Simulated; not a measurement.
# Ce4Cl2O6C2, PBE: a self-consistent calculation at fixed positions

Program: an electronic-structure code (development build), plane waves with its own PAW datasets. The cell is a known structure type with other elements put in, then strained and with its atoms displaced. It was generated, and needn't be a real material.

## Input

Lengths are in Å, energies in eV and positions fractional. Keys for the starting density, mixing and convergence are left out.

```yaml
crystal:
  lattice:
    - [6.301663, 4.614678, -0.081768]
    - [6.409871, -4.766195, 0.023438]
    - [0.017229, 0.043513, -3.782943]
  atoms:
    - { symbol: Ce, position: [0.35958, 0.361914, 0.996265] }
    - { symbol: Ce, position: [0.636655, 0.639212, 0.996505] }
    - { symbol: Ce, position: [0.210933, 0.78905, 0.5068] }
    - { symbol: Ce, position: [0.789416, 0.209304, 0.504481] }
    - { symbol: Cl, position: [0.123282, 0.121334, 0.002334] }
    - { symbol: Cl, position: [0.876806, 0.879106, 0.006072] }
    - { symbol: O, position: [0.344437, 0.659668, 0.002576] }
    - { symbol: O, position: [0.658135, 0.340633, 0.9967] }
    - { symbol: O, position: [0.494864, 0.151875, 0.502593] }
    - { symbol: O, position: [0.507056, 0.845427, 0.500418] }
    - { symbol: O, position: [0.151858, 0.493521, 0.503287] }
    - { symbol: O, position: [0.844748, 0.506161, 0.503605] }
    - { symbol: C, position: [0.498651, 0.003224, 0.504727] }
    - { symbol: C, position: [0.001603, 0.501415, 0.499622] }
kpoints:
  mp_grid: { grid: [3, 3, 5], shift: [0.5, 0.5, 0.5] }
magnetization:
  spin_polarized: false
scf:
  occupations: { method: fermi_dirac }
  lower_state_search: "off"
hamiltonian:
  pseudopotentials: { kind: paw }
  xc: pbe
basis:
  ecutwfc: 420
```

## Result

- Free energy: -32373.6671 eV per cell, -2312.4048 eV per atom (its zero depends on the PAW datasets)
- Energy extrapolated to zero smearing: -32373.2126 eV per cell
- Valence electrons: 106
- k-points at the start of the run: 23
- Spin: not polarised

Electrons near each atom are the smooth valence density's integral over a sphere (radii in Å: Ce 1.40, Cl 1.28, O 0.95, C 1.06). The spheres may overlap, only waves up to 11 Å⁻¹ are summed, and the values aren't ionic charges.

| Atom | Electrons |
|---|---|
| Ce 1 | 9.52 |
| Ce 2 | 9.52 |
| Ce 3 | 9.51 |
| Ce 4 | 9.51 |
| Cl 5 | 6.24 |
| Cl 6 | 6.24 |
| O 7 | 5.78 |
| O 8 | 5.77 |
| O 9 | 6.11 |
| O 10 | 6.00 |
| O 11 | 6.15 |
| O 12 | 6.05 |
| C 13 | 5.69 |
| C 14 | 5.92 |

Long-wave Fourier components of the smooth valence density, as its integral over the cell times exp(-iG·r), in electrons:

| h k l | d, Å | Re | Im |
|---|---|---|---|
| 0 1 0 | 7.632 | -10.1 | 0.08 |
| 1 0 0 | 7.462 | -10.4 | -0.04 |
| 1 1 0 | 6.354 | 7.27 | -0.05 |
| 1 -1 0 | 4.689 | -9.05 | 0.29 |
| 1 2 0 | 3.895 | 12.5 | 0.25 |
| 2 1 0 | 3.827 | 11.6 | 0.48 |
| 0 2 0 | 3.816 | -5.54 | -0.30 |
| 0 0 1 | 3.782 | -5.74 | 0.91 |
| 2 0 0 | 3.731 | -5.30 | -0.12 |
| 1 0 1 | 3.406 | -5.25 | -0.43 |
| 0 1 -1 | 3.406 | -5.37 | 0.27 |
| 0 1 1 | 3.372 | -4.89 | -0.30 |
| 1 0 -1 | 3.342 | -5.10 | 0.21 |
| 1 1 1 | 3.264 | 12.9 | -0.03 |

This state isn't known to be the ground state.
